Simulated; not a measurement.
# La, r2SCAN: a self-consistent calculation at fixed positions

Program: an electronic-structure code (development build), plane waves with its own PAW datasets. The cell is a known structure type with other elements put in, at an estimated volume. It was generated, and needn't be a real material.

## Input

Lengths are in Å, energies in eV and positions fractional. Keys for the starting density, mixing and convergence are left out.

```yaml
crystal:
  lattice:
    - [0.0, 2.582325, 2.582325]
    - [2.582325, 0.0, 2.582325]
    - [2.582325, 2.582325, 0.0]
  atoms:
    - { symbol: La, position: [0.0, 0.0, 0.0] }
kpoints:
  mp_grid: { grid: [6, 6, 6], shift: [0.0, 0.0, 0.0] }
magnetization:
  spin_polarized: false
scf:
  occupations: { method: fermi_dirac, width: 0.0844 }
  lower_state_search: "off"
hamiltonian:
  pseudopotentials: { kind: paw }
  xc: r2scan
basis:
  ecutwfc: 500
```

## Result

- Free energy: -6264.6760 eV per cell, -6264.6760 eV per atom (its zero depends on the PAW datasets)
- Energy extrapolated to zero smearing: -6264.6569 eV per cell
- Valence electrons: 11
- k-points at the start of the run: 16
- Spin: not polarised

Electrons near each atom are the smooth valence density's integral over a sphere (radii in Å: La 1.40). The spheres may overlap, only waves up to 11 Å⁻¹ are summed, and the values aren't ionic charges.

| Atom | Electrons |
|---|---|
| La 1 | 8.31 |

Long-wave Fourier components of the smooth valence density, as its integral over the cell times exp(-iG·r), in electrons:

| h k l | d, Å | Re | Im |
|---|---|---|---|
| 0 0 1 | 2.982 | 3.88 | 0.00 |
| 0 1 0 | 2.982 | 3.88 | 0.00 |
| 1 0 0 | 2.982 | 3.88 | 0.00 |
| 1 1 1 | 2.982 | 3.88 | 0.00 |
| 0 1 1 | 2.582 | 2.94 | 0.00 |
| 1 0 1 | 2.582 | 2.94 | 0.00 |
| 1 1 0 | 2.582 | 2.94 | 0.00 |
| 0 1 -1 | 1.826 | 0.94 | 0.00 |
| 1 0 -1 | 1.826 | 0.94 | 0.00 |
| 1 1 2 | 1.826 | 0.94 | 0.00 |
| 1 2 1 | 1.826 | 0.94 | 0.00 |
| 1 -1 0 | 1.826 | 0.94 | 0.00 |
| 2 1 1 | 1.826 | 0.94 | 0.00 |
| 0 1 2 | 1.557 | 0.19 | 0.00 |

This state isn't known to be the ground state.
